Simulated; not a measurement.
# SnCl3Mn, a composed functional: a self-consistent calculation at fixed positions

Program: an electronic-structure code (development build), plane waves with its own PAW datasets. The cell is a known structure type with other elements put in, at an estimated volume. It was generated, and needn't be a real material.

## Input

Lengths are in Å, energies in eV and positions fractional. Keys for the starting density, mixing and convergence are left out.

```yaml
crystal:
  lattice:
    - [5.657098, 0.0, 0.0]
    - [0.0, 5.657098, 0.0]
    - [0.0, 0.0, 5.657098]
  atoms:
    - { symbol: Sn, position: [0.5, 0.5, 0.5] }
    - { symbol: Cl, position: [0.0, 0.5, 0.5] }
    - { symbol: Cl, position: [0.5, 0.0, 0.5] }
    - { symbol: Cl, position: [0.5, 0.5, 0.0] }
    - { symbol: Mn, position: [0.0, 0.0, 0.0] }
kpoints:
  mp_grid: { grid: [3, 3, 3], shift: [0.5, 0.5, 0.5] }
magnetization:
  spin_polarized: false
scf:
  occupations: { method: fermi_dirac }
  lower_state_search: "off"
hamiltonian:
  pseudopotentials: { kind: paw }
  xc: { exchange: r2scan, correlation: pbe }
basis:
  ecutwfc: 500
```

## Result

- Free energy: -13189.0599 eV per cell, -2637.8120 eV per atom (its zero depends on the PAW datasets)
- Energy extrapolated to zero smearing: -13188.8569 eV per cell
- Valence electrons: 50
- k-points at the start of the run: 4
- Spin: not polarised

Electrons near each atom are the smooth valence density's integral over a sphere (radii in Å: Sn 1.40, Cl 1.28, Mn 1.40). The spheres may overlap, only waves up to 11 Å⁻¹ are summed, and the values aren't ionic charges.

| Atom | Electrons |
|---|---|
| Sn 1 | 11.88 |
| Cl 2 | 6.20 |
| Cl 3 | 6.20 |
| Cl 4 | 6.20 |
| Mn 5 | 13.57 |

Long-wave Fourier components of the smooth valence density, as its integral over the cell times exp(-iG·r), in electrons:

| h k l | d, Å | Re | Im |
|---|---|---|---|
| 0 0 1 | 5.657 | -4.30 | 0.00 |
| 0 1 0 | 5.657 | -4.30 | 0.00 |
| 1 0 0 | 5.657 | -4.30 | 0.00 |
| 0 1 1 | 4.000 | 16.7 | 0.00 |
| 0 1 -1 | 4.000 | 16.7 | 0.00 |
| 1 0 1 | 4.000 | 16.7 | 0.00 |
| 1 0 -1 | 4.000 | 16.7 | 0.00 |
| 1 1 0 | 4.000 | 16.7 | 0.00 |
| 1 -1 0 | 4.000 | 16.7 | 0.00 |
| 1 1 1 | 3.266 | 14.1 | 0.00 |
| 1 1 -1 | 3.266 | 14.1 | 0.00 |
| 1 -1 1 | 3.266 | 14.1 | 0.00 |
| 1 -1 -1 | 3.266 | 14.1 | 0.00 |
| 0 0 2 | 2.829 | 27.6 | 0.00 |

A later search on this cell and these settings reached a state 180 meV per atom lower, so the state above isn't the ground state.
